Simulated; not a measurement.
# Al2CuH4, r2SCAN: a self-consistent calculation at fixed positions

Program: an electronic-structure code (development build), plane waves with its own PAW datasets. The cell is a known structure type with other elements put in, then strained and with its atoms displaced. It was generated, and needn't be a real material.

## Input

Lengths are in Å, energies in eV and positions fractional. Keys for the starting density, mixing and convergence are left out.

```yaml
crystal:
  lattice:
    - [-0.008679, 4.395112, -0.012406]
    - [4.372509, -0.008679, 0.010864]
    - [2.170851, 2.205851, -4.488399]
  atoms:
    - { symbol: Al, position: [0.530154, 0.538677, 0.971233] }
    - { symbol: Cu, position: [0.014612, 0.037705, 0.953374] }
    - { symbol: Al, position: [0.777613, 0.271992, 0.522488] }
    - { symbol: H, position: [0.435584, 0.415337, 0.715265] }
    - { symbol: H, position: [0.626512, 0.125514, 0.258425] }
    - { symbol: H, position: [0.904734, 0.930598, 0.699096] }
    - { symbol: H, position: [0.108038, 0.578763, 0.241663] }
kpoints:
  mp_grid: { grid: [5, 5, 4], shift: [0.0, 0.5, 0.0] }
magnetization:
  spin_polarized: false
scf:
  occupations: { method: fermi_dirac }
  lower_state_search: "off"
hamiltonian:
  pseudopotentials: { kind: paw }
  xc: r2scan
basis:
  ecutwfc: 500
```

## Result

- Free energy: -7772.0375 eV per cell, -1110.2911 eV per atom (its zero depends on the PAW datasets)
- Energy extrapolated to zero smearing: -7772.0048 eV per cell
- Valence electrons: 29
- k-points at the start of the run: 51
- Spin: not polarised

Electrons near each atom are the smooth valence density's integral over a sphere (radii in Å: Al 1.40, Cu 1.40, H 0.66). The spheres may overlap, only waves up to 11 Å⁻¹ are summed, and the values aren't ionic charges.

| Atom | Electrons |
|---|---|
| Al 1 | 1.91 |
| Cu 2 | 18.31 |
| Al 3 | 2.19 |
| H 4 | 0.66 |
| H 5 | 0.58 |
| H 6 | 0.68 |
| H 7 | 0.68 |

Long-wave Fourier components of the smooth valence density, as its integral over the cell times exp(-iG·r), in electrons:

| h k l | d, Å | Re | Im |
|---|---|---|---|
| 0 0 1 | 4.487 | 15.4 | 5.24 |
| 1 0 1 | 3.956 | 14.4 | 1.97 |
| 0 1 0 | 3.938 | 14.4 | -4.81 |
| 1 0 0 | 3.938 | 15.2 | -0.01 |
| 0 1 1 | 3.923 | 15.1 | 2.18 |
| 1 -1 0 | 3.106 | 14.5 | 2.38 |
| 1 1 1 | 3.094 | 14.9 | 0.29 |
| 1 -1 1 | 2.563 | 12.2 | 8.05 |
| 1 1 2 | 2.548 | 13.4 | 1.05 |
| 1 1 0 | 2.546 | 13.4 | -2.34 |
| 1 -1 -1 | 2.545 | 13.1 | -4.34 |
| 1 0 2 | 2.480 | 11.7 | 6.10 |
| 0 1 -1 | 2.475 | 11.2 | -6.70 |
| 1 0 -1 | 2.467 | 12.2 | -4.89 |

This state isn't known to be the ground state.
